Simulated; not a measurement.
# Ag2Ce2, PBE: a self-consistent calculation at fixed positions

Program: an electronic-structure code (development build), plane waves with its own PAW datasets. The cell is strained, with displaced atoms. It was generated, and needn't be a real material.

## Input

Lengths are in Å, energies in eV and positions fractional. Keys for the starting density, mixing and convergence are left out.

```yaml
crystal:
  lattice:
    - [7.753988, 0.062809, 0.003074]
    - [0.031404, 3.892866, -0.014259]
    - [0.001537, -0.014259, 3.871743]
  atoms:
    - { symbol: Ag, position: [0.97267, 0.020513, 0.0049] }
    - { symbol: Ag, position: [0.514767, 0.958182, 0.009918] }
    - { symbol: Ce, position: [0.267966, 0.548262, 0.471475] }
    - { symbol: Ce, position: [0.724217, 0.485778, 0.570104] }
kpoints:
  mp_grid: { grid: [3, 5, 5], shift: [0.0, 0.0, 0.5] }
magnetization:
  spin_polarized: false
scf:
  occupations: { method: fermi_dirac }
  lower_state_search: "off"
hamiltonian:
  pseudopotentials: { kind: paw }
  xc: pbe
basis:
  ecutwfc: 420
```

## Result

- Free energy: -28332.2614 eV per cell, -7083.0654 eV per atom (its zero depends on the PAW datasets)
- Energy extrapolated to zero smearing: -28331.9542 eV per cell
- Valence electrons: 62
- k-points at the start of the run: 38
- Spin: not polarised

Electrons near each atom are the smooth valence density's integral over a sphere (radii in Å: Ag 1.40, Ce 1.40). The spheres may overlap, only waves up to 11 Å⁻¹ are summed, and the values aren't ionic charges.

| Atom | Electrons |
|---|---|
| Ag 1 | 17.98 |
| Ag 2 | 18.11 |
| Ce 3 | 9.24 |
| Ce 4 | 9.28 |

Long-wave Fourier components of the smooth valence density, as its integral over the cell times exp(-iG·r), in electrons:

| h k l | d, Å | Re | Im |
|---|---|---|---|
| 1 0 0 | 7.753 | -2.98 | 4.63 |
| 0 1 0 | 3.892 | 16.3 | 3.31 |
| 2 0 0 | 3.877 | 16.0 | 1.65 |
| 0 0 1 | 3.872 | 17.3 | 0.25 |
| 1 1 0 | 3.501 | 3.95 | -2.11 |
| 1 0 1 | 3.465 | -1.84 | 4.29 |
| 1 0 -1 | 3.463 | 4.56 | 3.96 |
| 1 -1 0 | 3.456 | -0.35 | 8.86 |
| 2 1 0 | 2.769 | 30.3 | 3.04 |
| 0 1 -1 | 2.755 | 29.7 | 2.76 |
| 2 0 1 | 2.741 | 30.2 | 0.12 |
| 2 0 -1 | 2.738 | 28.8 | 3.99 |
| 0 1 1 | 2.735 | 30.5 | -1.32 |
| 2 -1 0 | 2.725 | 28.4 | 1.45 |

This state isn't known to be the ground state.
